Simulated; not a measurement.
# Mn2LiO6Ag3, r2SCAN: a self-consistent calculation at fixed positions

Program: an electronic-structure code (development build), plane waves with its own PAW datasets. The cell is a known structure type with other elements put in, at an estimated volume. It was generated, and needn't be a real material.

## Input

Lengths are in Å, energies in eV and positions fractional. Keys for the starting density, mixing and convergence are left out.

```yaml
crystal:
  lattice:
    - [2.63981476, 4.56424831, 0.0]
    - [2.63981476, -4.56424831, 0.0]
    - [1.7860559, 0.0, -6.34730425]
  atoms:
    - { symbol: Mn, position: [0.3337, 0.6663, 0.0] }
    - { symbol: Mn, position: [0.6663, 0.3337, 0.0] }
    - { symbol: Li, position: [0.0, 0.0, 0.0] }
    - { symbol: O, position: [0.39, 0.39, 0.848] }
    - { symbol: O, position: [0.61, 0.61, 0.152] }
    - { symbol: O, position: [0.7214, 0.0746, 0.836] }
    - { symbol: O, position: [0.9254, 0.2786, 0.164] }
    - { symbol: O, position: [0.2786, 0.9254, 0.164] }
    - { symbol: O, position: [0.0746, 0.7214, 0.836] }
    - { symbol: Ag, position: [0.8234, 0.1766, 0.5] }
    - { symbol: Ag, position: [0.1766, 0.8234, 0.5] }
    - { symbol: Ag, position: [0.5, 0.5, 0.5] }
kpoints:
  mp_grid: { grid: [4, 4, 3], shift: [0.5, 0.5, 0.5] }
magnetization:
  spin_polarized: false
scf:
  occupations: { method: fermi_dirac }
  lower_state_search: "off"
hamiltonian:
  pseudopotentials: { kind: paw }
  xc: r2scan
basis:
  ecutwfc: 500
```

## Result

- Free energy: -34231.9934 eV per cell, -2852.6661 eV per atom (its zero depends on the PAW datasets)
- Energy extrapolated to zero smearing: -34231.7426 eV per cell
- Valence electrons: 126
- k-points at the start of the run: 16
- Spin: not polarised

Electrons near each atom are the smooth valence density's integral over a sphere (radii in Å: Mn 1.40, Li 1.40, O 0.95, Ag 1.40). The spheres may overlap, only waves up to 11 Å⁻¹ are summed, and the values aren't ionic charges.

| Atom | Electrons |
|---|---|
| Mn 1 | 14.95 |
| Mn 2 | 14.95 |
| Li 3 | 3.48 |
| O 4 | 5.61 |
| O 5 | 5.61 |
| O 6 | 5.61 |
| O 7 | 5.61 |
| O 8 | 5.61 |
| O 9 | 5.61 |
| Ag 10 | 18.03 |
| Ag 11 | 18.03 |
| Ag 12 | 17.95 |

Long-wave Fourier components of the smooth valence density, as its integral over the cell times exp(-iG·r), in electrons:

| h k l | d, Å | Re | Im |
|---|---|---|---|
| 0 0 1 | 6.347 | -3.53 | 0.00 |
| 1 -1 0 | 4.564 | -15.4 | 0.00 |
| 0 1 0 | 4.440 | -12.3 | 0.00 |
| 1 0 0 | 4.440 | -12.3 | 0.00 |
| 0 1 1 | 4.126 | -8.19 | 0.00 |
| 1 0 1 | 4.126 | -8.19 | 0.00 |
| 1 -1 1 | 3.706 | -6.62 | 0.00 |
| 1 -1 -1 | 3.706 | -6.62 | 0.00 |
| 0 1 -1 | 3.291 | -8.63 | 0.00 |
| 1 0 -1 | 3.291 | -8.63 | 0.00 |
| 0 0 2 | 3.174 | 50.6 | 0.00 |
| 0 1 2 | 2.931 | -9.16 | 0.00 |
| 1 0 2 | 2.931 | -9.16 | 0.00 |
| 1 1 1 | 2.616 | -29.8 | 0.00 |

This state isn't known to be the ground state.
